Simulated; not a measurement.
# KH2F4, a composed functional: a self-consistent calculation at fixed positions

Program: an electronic-structure code (development build), plane waves with its own PAW datasets. The cell is a crystal's, with a point defect. It was generated, and needn't be a real material.

## Input

Lengths are in Å, energies in eV and positions fractional. Keys for the starting density, mixing and convergence are left out.

```yaml
crystal:
  lattice:
    - [-2.88306, 2.878316, 3.404531]
    - [2.863004, -2.858187, 3.371073]
    - [2.852632, 2.82776, -3.387772]
  atoms:
    - { symbol: K, position: [0.488961, 0.487538, 0.980638] }
    - { symbol: H, position: [0.513359, 0.996561, 0.500003] }
    - { symbol: H, position: [0.008294, 0.506757, 0.50986] }
    - { symbol: F, position: [0.625702, 0.135755, 0.75663] }
    - { symbol: F, position: [0.137845, 0.36319, 0.492014] }
    - { symbol: F, position: [0.344956, 0.85, 0.207009] }
    - { symbol: F, position: [0.854517, 0.633298, 0.488812] }
kpoints:
  mp_grid: { grid: [4, 4, 5], shift: [0.0, 0.5, 0.5] }
magnetization:
  spin_polarized: false
scf:
  occupations: { method: fermi_dirac }
  lower_state_search: "off"
hamiltonian:
  pseudopotentials: { kind: paw }
  xc: { exchange: rpw86, correlation: none }
total_charge: 1
basis:
  ecutwfc: 420
```

## Result

- Free energy: -4788.5787 eV per cell, -684.0827 eV per atom (its zero depends on the PAW datasets)
- Energy extrapolated to zero smearing: -4788.3909 eV per cell
- Valence electrons: 38
- k-points at the start of the run: 40
- Spin: not polarised

Electrons near each atom are the smooth valence density's integral over a sphere (radii in Å: K 1.40, H 0.66, F 0.96). The spheres may overlap, only waves up to 11 Å⁻¹ are summed, and the values aren't ionic charges.

| Atom | Electrons |
|---|---|
| K 1 | 8.01 |
| H 2 | 1.02 |
| H 3 | 0.92 |
| F 4 | 6.61 |
| F 5 | 6.56 |
| F 6 | 6.50 |
| F 7 | 6.53 |

Long-wave Fourier components of the smooth valence density, as its integral over the cell times exp(-iG·r), in electrons:

| h k l | d, Å | Re | Im |
|---|---|---|---|
| 1 0 -1 | 4.381 | -6.12 | 0.41 |
| 1 0 0 | 4.377 | -6.50 | -0.95 |
| 0 1 0 | 4.356 | -6.91 | -0.23 |
| 0 1 -1 | 4.352 | -6.72 | 0.45 |
| 1 -1 0 | 4.060 | -4.94 | -0.53 |
| 0 0 1 | 4.017 | -5.13 | 0.29 |
| 1 1 -1 | 3.388 | 29.2 | 0.07 |
| 1 -1 -1 | 2.858 | 2.21 | -0.42 |
| 1 -1 1 | 2.853 | 2.36 | 0.05 |
| 2 0 -1 | 2.612 | -4.25 | -0.54 |
| 0 2 -1 | 2.591 | -4.85 | 0.32 |
| 1 1 0 | 2.590 | -4.23 | 0.67 |
| 1 1 -2 | 2.590 | -5.19 | 0.32 |
| 2 -1 -1 | 2.406 | -18.0 | 0.32 |

This state isn't known to be the ground state.
